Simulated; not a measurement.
# Li2Co2F8, r2SCAN: a self-consistent calculation at fixed positions

Program: an electronic-structure code (development build), plane waves with its own PAW datasets. The cell matches entry 1000261 of the Crystallography Open Database, at 1.041 times its volume per atom.

## Input

Lengths are in Å, energies in eV and positions fractional. Keys for the starting density, mixing and convergence are left out.

```yaml
crystal:
  lattice:
    - [5.50268784, 0.0, 0.0]
    - [0.0, 4.70874249, 0.0]
    - [-2.30426573, 0.0, 5.11672135]
  atoms:
    - { symbol: Li, position: [0.5, 0.5, 0.0] }
    - { symbol: Li, position: [0.5, 0.0, 0.5] }
    - { symbol: Co, position: [0.0, 0.0, 0.0] }
    - { symbol: Co, position: [0.0, 0.5, 0.5] }
    - { symbol: F, position: [0.8532, 0.7924, 0.6668] }
    - { symbol: F, position: [0.1468, 0.2924, 0.8332] }
    - { symbol: F, position: [0.1468, 0.2076, 0.3332] }
    - { symbol: F, position: [0.8532, 0.7076, 0.1668] }
    - { symbol: F, position: [0.3249, 0.6844, 0.6239] }
    - { symbol: F, position: [0.6751, 0.1844, 0.8761] }
    - { symbol: F, position: [0.6751, 0.3156, 0.3761] }
    - { symbol: F, position: [0.3249, 0.8156, 0.1239] }
kpoints:
  mp_grid: { grid: [4, 4, 4], shift: [0.5, 0.5, 0.5] }
magnetization:
  spin_polarized: false
scf:
  occupations: { method: fermi_dirac, width: 0.1165 }
  lower_state_search: "off"
hamiltonian:
  pseudopotentials: { kind: paw }
  xc: r2scan
basis:
  ecutwfc: 500
```

## Result

- Free energy: -17156.9596 eV per cell, -1429.7466 eV per atom (its zero depends on the PAW datasets)
- Energy extrapolated to zero smearing: -17156.9430 eV per cell
- Valence electrons: 96
- k-points at the start of the run: 16
- Spin: not polarised

Electrons near each atom are the smooth valence density's integral over a sphere (radii in Å: Li 1.40, Co 1.39, F 0.96). The spheres may overlap, only waves up to 11 Å⁻¹ are summed, and the values aren't ionic charges.

| Atom | Electrons |
|---|---|
| Li 1 | 3.21 |
| Li 2 | 3.21 |
| Co 3 | 17.10 |
| Co 4 | 17.10 |
| F 5 | 6.70 |
| F 6 | 6.70 |
| F 7 | 6.70 |
| F 8 | 6.70 |
| F 9 | 6.73 |
| F 10 | 6.73 |
| F 11 | 6.73 |
| F 12 | 6.73 |

Long-wave Fourier components of the smooth valence density, as its integral over the cell times exp(-iG·r), in electrons:

| h k l | d, Å | Re | Im |
|---|---|---|---|
| 1 0 0 | 5.017 | 28.5 | 0.00 |
| 0 1 1 | 3.465 | 25.9 | 0.00 |
| 0 1 -1 | 3.465 | 25.9 | 0.00 |
| 1 1 0 | 3.433 | 1.40 | 0.00 |
| 1 -1 0 | 3.433 | -1.40 | 0.00 |
| 1 1 -1 | 3.314 | 34.6 | 0.00 |
| 1 -1 -1 | 3.314 | 34.6 | 0.00 |
| 1 0 -2 | 2.789 | 18.0 | 0.00 |
| 0 0 2 | 2.558 | 16.4 | 0.00 |
| 1 1 1 | 2.540 | 13.2 | 0.00 |
| 1 -1 1 | 2.540 | 13.2 | 0.00 |
| 2 0 0 | 2.509 | 8.75 | 0.00 |
| 1 1 -2 | 2.400 | 5.88 | 0.00 |
| 1 -1 -2 | 2.400 | -5.88 | 0.00 |

This state isn't known to be the ground state.
